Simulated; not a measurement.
# Cd2Ce, PBE0: a self-consistent calculation at fixed positions

Program: an electronic-structure code (development build), plane waves with its own PAW datasets. The cell is a known structure type with other elements put in, at an estimated volume. It was generated, and needn't be a real material.

## Input

Lengths are in Å, energies in eV and positions fractional. Keys for the starting density, mixing and convergence are left out.

```yaml
crystal:
  lattice:
    - [5.017396, 0.0, 0.0]
    - [-2.508698, 4.345196, 0.0]
    - [0.0, 0.0, 3.427509]
  atoms:
    - { symbol: Cd, position: [0.3333, 0.6667, 0.43] }
    - { symbol: Cd, position: [0.6667, 0.3333, 0.57] }
    - { symbol: Ce, position: [0.0, 0.0, 0.0] }
kpoints:
  mp_grid: { grid: [3, 3, 3], shift: [0, 0, 0] }
magnetization:
  spin_polarized: false
scf:
  occupations: { method: fermi_dirac, width: 0.0198 }
hamiltonian:
  pseudopotentials: { kind: paw }
  xc: pbe0
basis:
  ecutwfc: 420
```

## Result

The hybrid ran on the mesh above. Its free energy and density were then corrected to a 4×4×5 mesh, by adding the change that a PBE run showed between the two meshes.

- Free energy: -23092.4610 eV per cell, -7697.4870 eV per atom (its zero depends on the PAW datasets)
- Valence electrons: 52
- Spin: not polarised

Electrons near each atom are the smooth valence density's integral over a sphere (radii in Å: Cd 1.40, Ce 1.40). The spheres may overlap, only waves up to 11 Å⁻¹ are summed, and the values aren't ionic charges.

| Atom | Electrons |
|---|---|
| Cd 1 | 18.83 |
| Cd 2 | 18.83 |
| Ce 3 | 9.25 |

Long-wave Fourier components of the smooth valence density, as its integral over the cell times exp(-iG·r), in electrons:

| h k l | d, Å | Re | Im |
|---|---|---|---|
| 1 0 0 | 4.345 | -9.08 | 0.00 |
| 0 1 0 | 4.345 | -9.08 | 0.00 |
| 1 -1 0 | 4.345 | -9.13 | 0.00 |
| 0 0 1 | 3.428 | -21.1 | 0.00 |
| 0 1 1 | 2.691 | 23.9 | 0.00 |
| 0 1 -1 | 2.691 | 5.61 | 0.00 |
| 1 0 1 | 2.691 | 5.61 | 0.00 |
| 1 0 -1 | 2.691 | 23.9 | 0.00 |
| 1 -1 1 | 2.691 | 24.0 | 0.00 |
| 1 -1 -1 | 2.691 | 5.63 | 0.00 |
| 1 1 0 | 2.509 | 26.5 | 0.00 |
| 1 -2 0 | 2.509 | 26.5 | 0.00 |
| 2 -1 0 | 2.509 | 26.5 | 0.00 |
| 2 0 0 | 2.173 | -7.98 | 0.00 |

A later search on this cell and these settings reached a lower state, so the state above isn't the ground state.
